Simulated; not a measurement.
# Pt4Gd4, PBE: a self-consistent calculation at fixed positions

Program: an electronic-structure code (development build), plane waves with its own PAW datasets. The cell matches entry 2310168 of the Crystallography Open Database, at 0.990 times its volume per atom.

## Input

Lengths are in Å, energies in eV and positions fractional. Keys for the starting density, mixing and convergence are left out.

```yaml
crystal:
  lattice:
    - [7.140902, 0.0, 0.0]
    - [0.0, 4.443627, 0.0]
    - [0.0, 0.0, 5.556028]
  atoms:
    - { symbol: Pt, position: [0.04, 0.25, 0.653] }
    - { symbol: Pt, position: [0.46, 0.75, 0.153] }
    - { symbol: Pt, position: [0.54, 0.25, 0.847] }
    - { symbol: Pt, position: [0.96, 0.75, 0.347] }
    - { symbol: Gd, position: [0.185, 0.25, 0.144] }
    - { symbol: Gd, position: [0.315, 0.75, 0.644] }
    - { symbol: Gd, position: [0.685, 0.25, 0.356] }
    - { symbol: Gd, position: [0.815, 0.75, 0.856] }
kpoints:
  mp_grid: { grid: [3, 4, 3], shift: [0.0, 0.5, 0.0] }
magnetization:
  spin_polarized: false
scf:
  occupations: { method: fermi_dirac }
  lower_state_search: "off"
hamiltonian:
  pseudopotentials: { kind: paw }
  xc: pbe
basis:
  ecutwfc: 420
```

## Result

- Free energy: -87401.8575 eV per cell, -10925.2322 eV per atom (its zero depends on the PAW datasets)
- Energy extrapolated to zero smearing: -87400.1758 eV per cell
- Valence electrons: 144
- k-points at the start of the run: 8
- Spin: not polarised

Electrons near each atom are the smooth valence density's integral over a sphere (radii in Å: Pt 1.40, Gd 1.40). The spheres may overlap, only waves up to 11 Å⁻¹ are summed, and the values aren't ionic charges.

| Atom | Electrons |
|---|---|
| Pt 1 | 17.06 |
| Pt 2 | 17.06 |
| Pt 3 | 17.06 |
| Pt 4 | 17.06 |
| Gd 5 | 15.93 |
| Gd 6 | 15.93 |
| Gd 7 | 15.93 |
| Gd 8 | 15.93 |

Long-wave Fourier components of the smooth valence density, as its integral over the cell times exp(-iG·r), in electrons:

| h k l | d, Å | Re | Im |
|---|---|---|---|
| 1 0 1 | 4.385 | -17.9 | 0.00 |
| 1 0 -1 | 4.385 | -17.9 | 0.00 |
| 2 0 0 | 3.571 | 11.0 | 0.00 |
| 0 1 1 | 3.470 | 3.33 | 0.00 |
| 0 1 -1 | 3.470 | -3.33 | 0.00 |
| 1 1 1 | 3.121 | -18.3 | 0.00 |
| 1 1 -1 | 3.121 | -18.3 | 0.00 |
| 1 -1 1 | 3.121 | 18.3 | 0.00 |
| 1 -1 -1 | 3.121 | 18.3 | 0.00 |
| 2 0 1 | 3.004 | -6.91 | 0.00 |
| 2 0 -1 | 3.004 | 6.91 | 0.00 |
| 2 1 0 | 2.783 | -48.2 | 0.00 |
| 2 -1 0 | 2.783 | 48.2 | 0.00 |
| 0 0 2 | 2.778 | -23.4 | 0.00 |

This state isn't known to be the ground state.
